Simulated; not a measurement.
# F6CaGe, r2SCAN: a self-consistent calculation at fixed positions

Program: an electronic-structure code (development build), plane waves with its own PAW datasets. The cell is a known structure type with other elements put in, at an estimated volume. It was generated, and needn't be a real material.

## Input

Lengths are in Å, energies in eV and positions fractional. Keys for the starting density, mixing and convergence are left out.

```yaml
crystal:
  lattice:
    - [5.163017, 0.0, 0.0]
    - [-2.509133, 4.567861, 0.0]
    - [0.068268, -2.724126, 4.878138]
  atoms:
    - { symbol: F, position: [0.2508, 0.8537, 0.7367] }
    - { symbol: F, position: [0.7492, 0.1463, 0.2633] }
    - { symbol: F, position: [0.5758, 0.4399, 0.7232] }
    - { symbol: F, position: [0.4242, 0.5601, 0.2768] }
    - { symbol: F, position: [0.8644, 0.1243, 0.7376] }
    - { symbol: F, position: [0.1356, 0.8757, 0.2624] }
    - { symbol: Ca, position: [0.0, 0.0, 0.0] }
    - { symbol: Ge, position: [0.5, 0.0, 0.5] }
kpoints:
  mp_grid: { grid: [4, 5, 4], shift: [0.0, 0.5, 0.5] }
magnetization:
  spin_polarized: false
scf:
  occupations: { method: gaussian, width: 0.1093 }
  lower_state_search: "off"
hamiltonian:
  pseudopotentials: { kind: paw }
  xc: r2scan
basis:
  ecutwfc: 500
```

## Result

- Free energy: -10990.4329 eV per cell, -1373.8041 eV per atom (its zero depends on the PAW datasets)
- Energy extrapolated to zero smearing: -10990.4329 eV per cell
- Valence electrons: 66
- k-points at the start of the run: 40
- Spin: not polarised

Electrons near each atom are the smooth valence density's integral over a sphere (radii in Å: F 0.96, Ca 1.40, Ge 1.40). The spheres may overlap, only waves up to 11 Å⁻¹ are summed, and the values aren't ionic charges.

| Atom | Electrons |
|---|---|
| F 1 | 6.74 |
| F 2 | 6.74 |
| F 3 | 6.71 |
| F 4 | 6.71 |
| F 5 | 6.74 |
| F 6 | 6.74 |
| Ca 7 | 8.82 |
| Ge 8 | 13.43 |

Long-wave Fourier components of the smooth valence density, as its integral over the cell times exp(-iG·r), in electrons:

| h k l | d, Å | Re | Im |
|---|---|---|---|
| 0 0 1 | 4.878 | -8.13 | 0.00 |
| 1 0 0 | 4.383 | -6.76 | 0.00 |
| 1 -1 0 | 4.285 | -6.37 | 0.00 |
| 0 1 -1 | 4.273 | -6.60 | 0.00 |
| 0 1 0 | 3.988 | 22.1 | 0.00 |
| 1 -1 1 | 3.790 | 20.7 | 0.00 |
| 1 0 -1 | 3.758 | 20.5 | 0.00 |
| 1 0 1 | 2.920 | 13.6 | 0.00 |
| 1 -1 -1 | 2.847 | 10.3 | 0.00 |
| 0 1 -2 | 2.766 | 10.8 | 0.00 |
| 1 1 -1 | 2.635 | 4.26 | 0.00 |
| 1 -2 1 | 2.602 | -3.11 | 0.00 |
| 2 -1 0 | 2.580 | -2.71 | 0.00 |
| 0 1 1 | 2.540 | -0.39 | 0.00 |

This state isn't known to be the ground state.
